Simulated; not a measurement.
# Pb2Hg2Pt4Ge4, r2SCAN: a self-consistent calculation at fixed positions

Program: an electronic-structure code (development build), plane waves with its own PAW datasets. The cell is a stack of two films. It was generated, and needn't be a real material.

## Input

Lengths are in Å, energies in eV and positions fractional. Keys for the starting density, mixing and convergence are left out.

```yaml
crystal:
  lattice:
    - [5.362621, 0.031522, -0.024364]
    - [0.021291, 3.769508, 0.00107]
    - [-0.053817, 0.003499, 12.266466]
  atoms:
    - { symbol: Pb, position: [0.599489, 0.003436, 0.103576] }
    - { symbol: Pb, position: [0.099797, 0.057591, 0.324568] }
    - { symbol: Hg, position: [0.101656, 0.582805, 0.09497] }
    - { symbol: Hg, position: [0.635804, 0.558877, 0.324138] }
    - { symbol: Pt, position: [0.336639, 0.10359, 0.939805] }
    - { symbol: Pt, position: [0.308938, 0.623748, 0.742786] }
    - { symbol: Pt, position: [0.825131, 0.599597, 0.690965] }
    - { symbol: Pt, position: [0.867292, 0.060631, 0.49573] }
    - { symbol: Ge, position: [0.50925, 0.066412, 0.640066] }
    - { symbol: Ge, position: [0.100643, 0.556051, 0.551342] }
    - { symbol: Ge, position: [0.644651, 0.599242, 0.892217] }
    - { symbol: Ge, position: [0.00626, 0.065802, 0.80108] }
kpoints:
  mp_grid: { grid: [4, 5, 2], shift: [0.5, 0.5, 0.5] }
magnetization:
  spin_polarized: false
scf:
  occupations: { method: fermi_dirac }
  lower_state_search: "off"
hamiltonian:
  pseudopotentials: { kind: paw }
  xc: r2scan
basis:
  ecutwfc: 500
```

## Result

- Free energy: -118855.7673 eV per cell, -9904.6473 eV per atom (its zero depends on the PAW datasets)
- Energy extrapolated to zero smearing: -118855.6802 eV per cell
- Valence electrons: 196
- k-points at the start of the run: 20
- Spin: not polarised

Electrons near each atom are the smooth valence density's integral over a sphere (radii in Å: Pb 1.40, Hg 1.40, Pt 1.40, Ge 1.40). The spheres may overlap, only waves up to 11 Å⁻¹ are summed, and the values aren't ionic charges.

| Atom | Electrons |
|---|---|
| Pb 1 | 12.12 |
| Pb 2 | 12.09 |
| Hg 3 | 18.56 |
| Hg 4 | 18.58 |
| Pt 5 | 17.22 |
| Pt 6 | 17.33 |
| Pt 7 | 17.43 |
| Pt 8 | 17.30 |
| Ge 9 | 13.17 |
| Ge 10 | 13.53 |
| Ge 11 | 13.02 |
| Ge 12 | 13.29 |

Long-wave Fourier components of the smooth valence density, as its integral over the cell times exp(-iG·r), in electrons:

| h k l | d, Å | Re | Im |
|---|---|---|---|
| 0 0 1 | 12.266 | -3.07 | 27.6 |
| 0 0 2 | 6.133 | -7.54 | -4.56 |
| 1 0 0 | 5.362 | 8.57 | 2.88 |
| 1 0 -1 | 4.929 | -24.2 | -17.6 |
| 1 0 1 | 4.897 | -11.1 | -21.1 |
| 0 0 3 | 4.089 | 13.1 | -9.55 |
| 1 0 -2 | 4.055 | 12.0 | 4.96 |
| 1 0 2 | 4.019 | 2.01 | -11.5 |
| 0 1 0 | 3.769 | -5.20 | 14.5 |
| 0 1 1 | 3.604 | -4.62 | 1.28 |
| 0 1 -1 | 3.602 | 5.38 | 2.85 |
| 1 0 -3 | 3.265 | -23.9 | 19.5 |
| 1 0 3 | 3.237 | -30.7 | -17.7 |
| 0 1 2 | 3.212 | 24.5 | -6.00 |

This state isn't known to be the ground state.
